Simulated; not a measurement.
# Ru2K2O8H, PBE: a self-consistent calculation at fixed positions

Program: an electronic-structure code (development build), plane waves with its own PAW datasets. The cell is a crystal's, with a point defect. It was generated, and needn't be a real material.

## Input

Lengths are in Å, energies in eV and positions fractional. Keys for the starting density, mixing and convergence are left out.

```yaml
crystal:
  lattice:
    - [-0.012328, 5.500681, -0.017595]
    - [5.535961, -0.012328, -0.002527]
    - [2.764743, 2.764552, -6.375221]
  atoms:
    - { symbol: Ru, position: [0.051374, 0.007878, 0.972994] }
    - { symbol: Ru, position: [0.751573, 0.218863, 0.490359] }
    - { symbol: K, position: [0.461483, 0.487209, 0.016776] }
    - { symbol: K, position: [0.266234, 0.705877, 0.492453] }
    - { symbol: O, position: [0.232275, 0.329171, 0.850936] }
    - { symbol: O, position: [0.034233, 0.172531, 0.348065] }
    - { symbol: O, position: [0.969015, 0.823464, 0.849925] }
    - { symbol: O, position: [0.581734, 0.43647, 0.347545] }
    - { symbol: O, position: [0.545702, 0.932282, 0.678255] }
    - { symbol: O, position: [0.734699, 0.052055, 0.129556] }
    - { symbol: O, position: [0.804543, 0.436863, 0.655988] }
    - { symbol: O, position: [0.200852, 0.773733, 0.129671] }
    - { symbol: H, position: [0.494493, 0.047778, 0.972571] }
kpoints:
  mp_grid: { grid: [4, 4, 3], shift: [0.0, 0.0, 0.0] }
magnetization:
  spin_polarized: false
scf:
  occupations: { method: fermi_dirac }
  lower_state_search: "off"
hamiltonian:
  pseudopotentials: { kind: paw }
  xc: pbe
basis:
  ecutwfc: 420
```

## Result

- Free energy: -19377.7312 eV per cell, -1490.5947 eV per atom (its zero depends on the PAW datasets)
- Energy extrapolated to zero smearing: -19377.5858 eV per cell
- Valence electrons: 99
- k-points at the start of the run: 26
- Spin: not polarised

Electrons near each atom are the smooth valence density's integral over a sphere (radii in Å: Ru 1.40, K 1.40, O 0.95, H 0.66). The spheres may overlap, only waves up to 11 Å⁻¹ are summed, and the values aren't ionic charges.

| Atom | Electrons |
|---|---|
| Ru 1 | 16.56 |
| Ru 2 | 16.78 |
| K 3 | 7.97 |
| K 4 | 7.88 |
| O 5 | 5.63 |
| O 6 | 5.83 |
| O 7 | 5.60 |
| O 8 | 5.59 |
| O 9 | 5.67 |
| O 10 | 5.57 |
| O 11 | 5.39 |
| O 12 | 5.58 |
| H 13 | 0.42 |

Long-wave Fourier components of the smooth valence density, as its integral over the cell times exp(-iG·r), in electrons:

| h k l | d, Å | Re | Im |
|---|---|---|---|
| 0 0 1 | 6.365 | 2.95 | 2.00 |
| 0 1 1 | 5.078 | 8.21 | 11.8 |
| 0 1 0 | 5.075 | 10.2 | -10.2 |
| 1 0 1 | 5.061 | 10.4 | -15.2 |
| 1 0 0 | 5.038 | 8.12 | 4.19 |
| 1 -1 0 | 3.911 | -0.70 | 2.92 |
| 1 1 1 | 3.893 | -0.87 | -7.43 |
| 1 0 2 | 3.370 | 11.1 | 8.93 |
| 0 1 2 | 3.369 | 14.1 | -6.27 |
| 0 1 -1 | 3.366 | 13.1 | 8.84 |
| 1 0 -1 | 3.349 | 8.37 | -17.6 |
| 1 -1 1 | 3.338 | 32.5 | -3.45 |
| 1 1 2 | 3.329 | 30.5 | 6.73 |
| 1 -1 -1 | 3.326 | 26.0 | -5.54 |

This state isn't known to be the ground state.
